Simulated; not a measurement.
# F6TlCs3, a composed functional: a self-consistent calculation at fixed positions

Program: an electronic-structure code (development build), plane waves with its own PAW datasets. The cell is strained, with displaced atoms. It was generated, and needn't be a real material.

## Input

Lengths are in Å, energies in eV and positions fractional. Keys for the starting density, mixing and convergence are left out.

```yaml
crystal:
  lattice:
    - [0.140964, 6.612198, -0.172119]
    - [6.724938, 0.140964, -0.248489]
    - [3.609345, 3.498763, -4.875426]
  atoms:
    - { symbol: F, position: [0.989671, 0.287806, 0.994849] }
    - { symbol: F, position: [0.282383, 0.005302, 0.007711] }
    - { symbol: F, position: [0.005232, 0.721481, 0.989429] }
    - { symbol: F, position: [0.702554, 0.984618, 0.023863] }
    - { symbol: Tl, position: [0.011506, 0.005018, 0.004219] }
    - { symbol: F, position: [0.206046, 0.202142, 0.601212] }
    - { symbol: F, position: [0.802625, 0.783965, 0.410106] }
    - { symbol: Cs, position: [0.51793, 0.505372, 0.975984] }
    - { symbol: Cs, position: [0.743023, 0.232855, 0.504144] }
    - { symbol: Cs, position: [0.252423, 0.745581, 0.49952] }
kpoints:
  mp_grid: { grid: [2, 2, 2], shift: [0, 0, 0] }
magnetization:
  spin_polarized: false
scf:
  occupations: { method: cold, width: 0.0126 }
hamiltonian:
  pseudopotentials: { kind: paw }
  xc:
    exchange: pbe
    correlation: pbe
    exx: { coeff: 0.16, omega: 0.307 }
basis:
  ecutwfc: 420
```

## Result

The hybrid ran on the mesh above. Its free energy and density were then corrected to a 4×4×4 mesh, by adding the change that a PBE run showed between the two meshes.

- Free energy: -33318.5049 eV per cell, -3331.8505 eV per atom (its zero depends on the PAW datasets)
- Valence electrons: 82
- k-points at the start of the run: 8
- Spin: not polarised

Electrons near each atom are the smooth valence density's integral over a sphere (radii in Å: F 0.96, Tl 1.40, Cs 1.40). The spheres may overlap, only waves up to 11 Å⁻¹ are summed, and the values aren't ionic charges.

| Atom | Electrons |
|---|---|
| F 1 | 6.86 |
| F 2 | 6.90 |
| F 3 | 6.80 |
| F 4 | 6.81 |
| Tl 5 | 12.99 |
| F 6 | 6.83 |
| F 7 | 6.84 |
| Cs 8 | 6.70 |
| Cs 9 | 6.73 |
| Cs 10 | 6.75 |

Long-wave Fourier components of the smooth valence density, as its integral over the cell times exp(-iG·r), in electrons:

| h k l | d, Å | Re | Im |
|---|---|---|---|
| 0 1 1 | 5.639 | 18.7 | -2.26 |
| 1 0 1 | 5.515 | 18.8 | -0.38 |
| 1 0 0 | 5.261 | 17.7 | -0.10 |
| 0 1 0 | 5.261 | 18.4 | 0.61 |
| 1 1 1 | 4.800 | 11.2 | -2.23 |
| 0 0 1 | 4.651 | 19.1 | 0.43 |
| 1 -1 0 | 4.615 | 11.1 | -1.33 |
| 1 1 2 | 3.499 | 5.10 | 0.51 |
| 0 2 1 | 3.353 | 31.5 | 0.81 |
| 1 -1 -1 | 3.301 | 2.96 | -1.18 |
| 2 0 1 | 3.301 | 31.1 | -1.49 |
| 1 -1 1 | 3.251 | 3.73 | 0.21 |
| 1 1 0 | 3.202 | 2.25 | -1.07 |
| 1 2 2 | 2.967 | -4.82 | -1.93 |

This state isn't known to be the ground state.
